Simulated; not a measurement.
# Tb2Pd2K2O6, a composed functional: a self-consistent calculation at fixed positions

Program: an electronic-structure code (development build), plane waves with its own PAW datasets. The cell is a known structure type with other elements put in, then strained and with its atoms displaced. It was generated, and needn't be a real material.

## Input

Lengths are in Å, energies in eV and positions fractional. Keys for the starting density, mixing and convergence are left out.

```yaml
crystal:
  lattice:
    - [0.021972, 3.911861, 0.014778]
    - [6.496725, -1.919342, -0.019679]
    - [1.836555, -0.016549, -7.127599]
  atoms:
    - { symbol: Tb, position: [0.664938, 0.28953, 0.905631] }
    - { symbol: Tb, position: [0.331022, 0.672439, 0.070893] }
    - { symbol: Pd, position: [0.993331, 0.007201, 0.205011] }
    - { symbol: Pd, position: [0.985921, 0.996262, 0.776974] }
    - { symbol: K, position: [0.352474, 0.708461, 0.543388] }
    - { symbol: K, position: [0.6261, 0.289562, 0.432268] }
    - { symbol: O, position: [0.814315, 0.644514, 0.879798] }
    - { symbol: O, position: [0.187586, 0.326796, 0.158608] }
    - { symbol: O, position: [0.544405, 0.024679, 0.793774] }
    - { symbol: O, position: [0.512479, 0.031623, 0.178383] }
    - { symbol: O, position: [0.18417, 0.299301, 0.739033] }
    - { symbol: O, position: [0.828849, 0.686859, 0.300517] }
kpoints:
  mp_grid: { grid: [5, 3, 3], shift: [0.5, 0.0, 0.0] }
magnetization:
  spin_polarized: false
scf:
  occupations: { method: fermi_dirac, width: 0.0756 }
  lower_state_search: "off"
hamiltonian:
  pseudopotentials: { kind: paw }
  xc: { exchange: pbe, correlation: pbe }
basis:
  ecutwfc: 420
```

## Result

- Free energy: -40308.6928 eV per cell, -3359.0577 eV per atom (its zero depends on the PAW datasets)
- Energy extrapolated to zero smearing: -40308.1787 eV per cell
- Valence electrons: 128
- k-points at the start of the run: 23
- Spin: not polarised

Electrons near each atom are the smooth valence density's integral over a sphere (radii in Å: Tb 1.40, Pd 1.40, K 1.40, O 0.95). The spheres may overlap, only waves up to 11 Å⁻¹ are summed, and the values aren't ionic charges.

| Atom | Electrons |
|---|---|
| Tb 1 | 17.13 |
| Tb 2 | 16.84 |
| Pd 3 | 17.74 |
| Pd 4 | 17.89 |
| K 5 | 7.89 |
| K 6 | 7.92 |
| O 7 | 5.61 |
| O 8 | 5.63 |
| O 9 | 5.81 |
| O 10 | 5.72 |
| O 11 | 5.69 |
| O 12 | 5.59 |

Long-wave Fourier components of the smooth valence density, as its integral over the cell times exp(-iG·r), in electrons:

| h k l | d, Å | Re | Im |
|---|---|---|---|
| 0 0 1 | 7.124 | 31.3 | 1.13 |
| 0 1 0 | 6.298 | 17.6 | -4.53 |
| 0 1 1 | 5.447 | 12.8 | 0.17 |
| 0 1 -1 | 4.221 | -9.63 | -3.94 |
| 1 0 0 | 3.749 | 4.01 | 2.70 |
| 1 -1 0 | 3.722 | 5.74 | 2.21 |
| 0 0 2 | 3.562 | -19.0 | 2.11 |
| 0 1 2 | 3.500 | -17.7 | 3.79 |
| 1 -1 -1 | 3.415 | -8.09 | 4.56 |
| 1 0 1 | 3.414 | -8.12 | -0.16 |
| 1 0 -1 | 3.229 | 7.24 | 0.93 |
| 1 -1 1 | 3.194 | 1.37 | 0.51 |
| 0 2 1 | 3.192 | -5.96 | -6.56 |
| 0 2 0 | 3.149 | -4.86 | -9.37 |

This state isn't known to be the ground state.
